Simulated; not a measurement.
# RhLiO2, r2SCAN with spin-orbit coupling: a self-consistent calculation at fixed positions

Program: an electronic-structure code (development build), plane waves with its own PAW datasets. The cell is strained, with displaced atoms. It was generated, and needn't be a real material.

## Input

Lengths are in Å, energies in eV and positions fractional. Keys for the starting density, mixing and convergence are left out.

```yaml
crystal:
  lattice:
    - [3.061871, -0.017476, -0.023559]
    - [-1.54607, 2.645719, -0.067228]
    - [-1.573166, 0.743737, 4.750016]
  atoms:
    - { symbol: Rh, position: [0.917801, 0.970505, 0.993147] }
    - { symbol: Li, position: [0.472579, 0.506151, 0.490843] }
    - { symbol: O, position: [0.297995, 0.713741, 0.737517] }
    - { symbol: O, position: [0.810061, 0.248033, 0.270035] }
kpoints:
  mp_grid: { grid: [7, 7, 4], shift: [0.0, 0.0, 0.0] }
magnetization:
  noncollinear: true
  spin_orbit: true
scf:
  occupations: { method: gaussian, width: 0.0281 }
hamiltonian:
  pseudopotentials: { kind: paw_fr }
  xc: r2scan
basis:
  ecutwfc: 500
```

## Result

- Free energy: -7749.6388 eV per cell, -1937.4097 eV per atom (its zero depends on the PAW datasets)
- Energy extrapolated to zero smearing: -7749.6388 eV per cell
- Valence electrons: 32
- k-points at the start of the run: 99
- Spin: spinor wavefunctions, with every site's spin moment under 0.01 μB

Electrons near each atom are the smooth valence density's integral over a sphere (radii in Å: Rh 1.40, Li 1.40, O 0.95). The spheres may overlap, only waves up to 11 Å⁻¹ are summed, and the values aren't ionic charges.

| Atom | Electrons |
|---|---|
| Rh 1 | 16.51 |
| Li 2 | 3.87 |
| O 3 | 5.73 |
| O 4 | 5.66 |

Long-wave Fourier components of the smooth valence density, as the integral over the cell of the density times exp(-iG·r), in electrons:

| h k l | d, Å | Re | Im |
|---|---|---|---|
| 0 0 1 | 4.758 | 10.3 | 0.46 |
| 0 1 0 | 2.618 | 6.62 | 1.69 |
| 1 -1 -1 | 2.608 | 8.44 | 1.74 |
| 1 0 0 | 2.569 | 6.56 | 4.06 |
| 1 -1 0 | 2.507 | 3.15 | 6.79 |
| 1 0 -1 | 2.506 | 2.26 | 6.75 |
| 0 1 1 | 2.424 | 2.82 | 1.29 |
| 0 0 2 | 2.379 | 2.95 | 1.28 |
| 0 1 -1 | 2.183 | 15.7 | 1.87 |
| 1 -1 -2 | 2.116 | 14.3 | -0.56 |
| 1 0 1 | 2.075 | 13.3 | 1.91 |
| 1 0 -2 | 1.979 | 5.49 | 2.40 |
| 1 -1 1 | 1.963 | 4.83 | 1.89 |
| 0 1 2 | 1.880 | 6.31 | 1.68 |

This state isn't known to be the ground state.
